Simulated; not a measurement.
# Gd3NIn, PBE +U: a self-consistent calculation at fixed positions

Program: an electronic-structure code (development build), plane waves with its own PAW datasets. The cell is strained, with displaced atoms. It was generated, and needn't be a real material.

## Input

Lengths are in Å, energies in eV and positions fractional. Keys for the starting density, mixing and convergence are left out.

```yaml
crystal:
  lattice:
    - [4.991638, -0.002538, 0.030634]
    - [-0.002538, 4.932802, 0.009275]
    - [0.030634, 0.009275, 4.964149]
  atoms:
    - { symbol: Gd, position: [0.49493, 0.484018, 0.013089], spin: 7.0 }
    - { symbol: Gd, position: [0.003713, 0.500871, 0.519674], spin: 7.0 }
    - { symbol: Gd, position: [0.507844, 0.005842, 0.482678], spin: 7.0 }
    - { symbol: "N", position: [0.500009, 0.466561, 0.482875] }
    - { symbol: In, position: [0.990745, 0.004934, 0.002672] }
kpoints:
  mp_grid: { grid: [4, 4, 4], shift: [0.5, 0.0, 0.5] }
magnetization:
  spin_polarized: true
scf:
  occupations: { method: fermi_dirac }
hamiltonian:
  pseudopotentials: { kind: paw }
  xc: pbe
  hubbard:
    projectors: all-electron-ortho-atomic
    sites:
      - { species: Gd, l: f, u_eff: 3.22 }
      - { species: "N", l: p, u_eff: 0.0 }
    v: [{ species: [Gd, "N"], l: [f, p], v: 0.47, r_cut: 2.728 }]
basis:
  ecutwfc: 420
```

## Result

- Free energy: -33982.6886 eV per cell, -6796.5377 eV per atom (its zero depends on the PAW datasets)
- Energy extrapolated to zero smearing: -33982.6540 eV per cell
- Valence electrons: 72
- k-points at the start of the run: 32
- Spin: collinear
- Total spin moment of the cell: about 21.8 μB

Electrons near each atom are the smooth valence density's integral over a sphere (radii in Å: Gd 1.40, N 1.02, In 1.40). The spheres may overlap, only waves up to 11 Å⁻¹ are summed, and the values aren't ionic charges. The spin moments are the program's own, from other spheres that don't overlap.

| Atom | Electrons | Spin moment, μB |
|---|---|---|
| Gd 1 | 15.75 | 6.93 |
| Gd 2 | 15.71 | 7.00 |
| Gd 3 | 15.77 | 6.89 |
| N 4 | 4.82 | -0.12 |
| In 5 | 11.49 | -0.11 |

Long-wave Fourier components of the smooth valence density, as its integral over the cell times exp(-iG·r), in electrons:

| h k l | d, Å | Re | Im |
|---|---|---|---|
| 1 0 0 | 4.991 | -8.17 | 0.53 |
| 0 0 1 | 4.964 | -7.97 | -1.63 |
| 0 1 0 | 4.933 | -7.97 | -3.13 |
| 1 0 1 | 3.542 | 0.90 | 3.81 |
| 1 -1 0 | 3.510 | 0.64 | -0.51 |
| 1 1 0 | 3.507 | 0.65 | 3.94 |
| 0 1 1 | 3.506 | 0.49 | -1.72 |
| 1 0 -1 | 3.498 | 0.73 | -4.12 |
| 0 1 -1 | 3.492 | 0.97 | 1.22 |
| 1 1 1 | 2.880 | 33.9 | -1.79 |
| 1 -1 1 | 2.874 | 33.5 | -1.08 |
| 1 -1 -1 | 2.858 | 33.6 | 1.81 |
| 1 1 -1 | 2.849 | 33.0 | 1.10 |
| 2 0 0 | 2.496 | 35.1 | 0.02 |

This state isn't known to be the ground state.
